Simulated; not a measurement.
# B2Pt6Na2, PBE: a self-consistent calculation at fixed positions

Program: an electronic-structure code (development build), plane waves with its own PAW datasets. The cell is strained, with displaced atoms. It was generated, and needn't be a real material.

## Input

Lengths are in Å, energies in eV and positions fractional. Keys for the starting density, mixing and convergence are left out.

```yaml
crystal:
  lattice:
    - [2.828422, 4.898837, -0.002109]
    - [-2.827547, 4.898332, -0.001601]
    - [-0.000505, -0.002125, 5.612473]
  atoms:
    - { symbol: B, position: [0.340975, 0.328361, 0.502799] }
    - { symbol: B, position: [0.667117, 0.673285, 0.504179] }
    - { symbol: Pt, position: [0.49903, 0.499175, 0.262353] }
    - { symbol: Pt, position: [0.520987, 0.993929, 0.237883] }
    - { symbol: Pt, position: [0.987811, 0.510663, 0.226967] }
    - { symbol: Pt, position: [0.019272, 0.457756, 0.765186] }
    - { symbol: Pt, position: [0.515221, 0.997639, 0.757647] }
    - { symbol: Pt, position: [0.506515, 0.497187, 0.753213] }
    - { symbol: Na, position: [0.035472, 0.982424, 0.005081] }
    - { symbol: Na, position: [0.990093, 0.023158, 0.505055] }
kpoints:
  mp_grid: { grid: [4, 4, 3], shift: [0.0, 0.0, 0.5] }
magnetization:
  spin_polarized: false
scf:
  occupations: { method: gaussian, width: 0.0747 }
  lower_state_search: "off"
hamiltonian:
  pseudopotentials: { kind: paw }
  xc: pbe
basis:
  ecutwfc: 420
```

## Result

- Free energy: -78426.5026 eV per cell, -7842.6503 eV per atom (its zero depends on the PAW datasets)
- Energy extrapolated to zero smearing: -78426.4932 eV per cell
- Valence electrons: 132
- k-points at the start of the run: 26
- Spin: not polarised

Electrons near each atom are the smooth valence density's integral over a sphere (radii in Å: B 1.15, Pt 1.40, Na 1.40). The spheres may overlap, only waves up to 11 Å⁻¹ are summed, and the values aren't ionic charges.

| Atom | Electrons |
|---|---|
| B 1 | 3.21 |
| B 2 | 3.20 |
| Pt 3 | 17.12 |
| Pt 4 | 17.08 |
| Pt 5 | 17.04 |
| Pt 6 | 17.09 |
| Pt 7 | 17.12 |
| Pt 8 | 17.09 |
| Na 9 | 8.40 |
| Na 10 | 8.37 |

Long-wave Fourier components of the smooth valence density, as its integral over the cell times exp(-iG·r), in electrons:

| h k l | d, Å | Re | Im |
|---|---|---|---|
| 0 0 1 | 5.612 | 0.02 | 0.26 |
| 1 0 0 | 4.899 | -16.3 | 2.02 |
| 1 1 0 | 4.899 | -15.9 | -1.33 |
| 0 1 0 | 4.898 | -15.5 | -2.70 |
| 1 1 -1 | 3.692 | -5.86 | -0.36 |
| 1 0 -1 | 3.692 | 1.61 | -1.78 |
| 0 1 -1 | 3.691 | -3.67 | 1.39 |
| 0 1 1 | 3.690 | 5.70 | 1.98 |
| 1 0 1 | 3.690 | 6.18 | -2.01 |
| 1 1 1 | 3.689 | -1.23 | -0.31 |
| 2 1 0 | 2.828 | -6.07 | -7.09 |
| 1 -1 0 | 2.828 | -4.80 | 3.85 |
| 1 2 0 | 2.828 | -6.35 | 3.00 |
| 0 0 2 | 2.806 | -44.5 | -0.51 |

This state isn't known to be the ground state.
